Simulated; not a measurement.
# ErN2, r2SCAN: a self-consistent calculation at fixed positions

Program: an electronic-structure code (development build), plane waves with its own PAW datasets. The cell is a known structure type with other elements put in, then strained and with its atoms displaced. It was generated, and needn't be a real material.

## Input

Lengths are in Å, energies in eV and positions fractional. Keys for the starting density, mixing and convergence are left out.

```yaml
crystal:
  lattice:
    - [0.007274, 2.658875, 2.645661]
    - [2.687717, 0.02415, 2.628785]
    - [2.700562, 2.654844, 0.011305]
  atoms:
    - { symbol: Er, position: [0.981638, 0.920231, 0.029378] }
    - { symbol: "N", position: [0.182633, 0.268461, 0.284477] }
    - { symbol: "N", position: [0.668963, 0.839892, 0.751586] }
kpoints:
  mp_grid: { grid: [6, 6, 6], shift: [0.0, 0.0, 0.5] }
magnetization:
  spin_polarized: false
scf:
  occupations: { method: fermi_dirac }
  lower_state_search: standard
hamiltonian:
  pseudopotentials: { kind: paw }
  xc: r2scan
basis:
  ecutwfc: 500
```

## Result

- Free energy: -12865.2229 eV per cell, -4288.4076 eV per atom (its zero depends on the PAW datasets)
- Energy extrapolated to zero smearing: -12865.1291 eV per cell
- Valence electrons: 32
- k-points at the start of the run: 108
- Spin: not polarised

Electrons near each atom are the smooth valence density's integral over a sphere (radii in Å: Er 1.40, N 1.02). The spheres may overlap, only waves up to 11 Å⁻¹ are summed, and the values aren't ionic charges.

| Atom | Electrons |
|---|---|
| Er 1 | 20.58 |
| N 2 | 4.70 |
| N 3 | 4.68 |

Long-wave Fourier components of the smooth valence density, as its integral over the cell times exp(-iG·r), in electrons:

| h k l | d, Å | Re | Im |
|---|---|---|---|
| 1 1 1 | 3.083 | 12.8 | 6.19 |
| 1 0 0 | 3.071 | 14.4 | 1.54 |
| 0 0 1 | 3.065 | 13.7 | -2.61 |
| 0 1 0 | 3.045 | 14.2 | 6.56 |
| 0 1 1 | 2.690 | 7.30 | 6.89 |
| 1 0 1 | 2.645 | 7.61 | -3.00 |
| 1 1 0 | 2.631 | 4.89 | 6.91 |
| 1 1 2 | 1.893 | 12.7 | 1.93 |
| 1 0 -1 | 1.883 | 11.9 | 4.75 |
| 1 2 1 | 1.879 | 8.82 | 6.38 |
| 1 -1 0 | 1.879 | 11.0 | -0.99 |
| 2 1 1 | 1.875 | 11.1 | 6.50 |
| 0 1 -1 | 1.855 | 10.4 | 5.02 |
| 1 2 2 | 1.621 | 5.93 | 4.88 |

This state isn't known to be the ground state.
